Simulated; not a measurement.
# Fe2O4Ag2, PBE: a self-consistent calculation at fixed positions

Program: an electronic-structure code (development build), plane waves with its own PAW datasets. The cell matches entry 2105341 of the Crystallography Open Database, at 1.016 times its volume per atom.

## Input

Lengths are in Å, energies in eV and positions fractional. Keys for the starting density, mixing and convergence are left out.

```yaml
crystal:
  lattice:
    - [1.527514, 2.64573, 0.0]
    - [-1.527514, 2.64573, 0.0]
    - [0.0, 0.0, 12.460369]
  atoms:
    - { symbol: Fe, position: [0.0, 0.0, 0.0] }
    - { symbol: Fe, position: [0.0, 0.0, 0.5] }
    - { symbol: O, position: [0.3333, 0.3334, 0.0833] }
    - { symbol: O, position: [0.6666, 0.6667, 0.5833] }
    - { symbol: O, position: [0.3333, 0.3334, 0.4167] }
    - { symbol: O, position: [0.6667, 0.6667, 0.9167] }
    - { symbol: Ag, position: [0.3333, 0.3334, 0.25] }
    - { symbol: Ag, position: [0.6666, 0.6667, 0.75] }
kpoints:
  mp_grid: { grid: [7, 7, 2], shift: [0.0, 0.0, 0.5] }
magnetization:
  spin_polarized: false
scf:
  occupations: { method: fermi_dirac }
  lower_state_search: "off"
hamiltonian:
  pseudopotentials: { kind: paw }
  xc: pbe
basis:
  ecutwfc: 420
```

## Result

- Free energy: -26407.3620 eV per cell, -3300.9203 eV per atom (its zero depends on the PAW datasets)
- Energy extrapolated to zero smearing: -26407.1665 eV per cell
- Valence electrons: 94
- k-points at the start of the run: 49
- Spin: not polarised

Electrons near each atom are the smooth valence density's integral over a sphere (radii in Å: Fe 1.40, O 0.95, Ag 1.40). The spheres may overlap, only waves up to 11 Å⁻¹ are summed, and the values aren't ionic charges.

| Atom | Electrons |
|---|---|
| Fe 1 | 15.91 |
| Fe 2 | 15.91 |
| O 3 | 5.60 |
| O 4 | 5.60 |
| O 5 | 5.60 |
| O 6 | 5.60 |
| Ag 7 | 18.10 |
| Ag 8 | 18.10 |

Long-wave Fourier components of the smooth valence density, as its integral over the cell times exp(-iG·r), in electrons:

| h k l | d, Å | Re | Im |
|---|---|---|---|
| 0 0 2 | 6.230 | 6.20 | 0.00 |
| 0 0 4 | 3.115 | 40.0 | 0.00 |
| 0 1 0 | 2.646 | 1.58 | 0.01 |
| 1 0 0 | 2.646 | 1.59 | 0.00 |
| 1 1 0 | 2.646 | 1.59 | 0.00 |
| 0 1 1 | 2.588 | -26.2 | 0.01 |
| 0 1 -1 | 2.588 | 26.2 | -0.01 |
| 1 0 1 | 2.588 | -26.2 | -0.01 |
| 1 0 -1 | 2.588 | 26.2 | 0.01 |
| 1 1 1 | 2.588 | 26.2 | 0.00 |
| 1 1 -1 | 2.588 | -26.2 | 0.00 |
| 0 1 2 | 2.435 | 26.6 | 0.00 |
| 0 1 -2 | 2.435 | 26.6 | 0.00 |
| 1 0 2 | 2.435 | 26.6 | 0.00 |

This state isn't known to be the ground state.
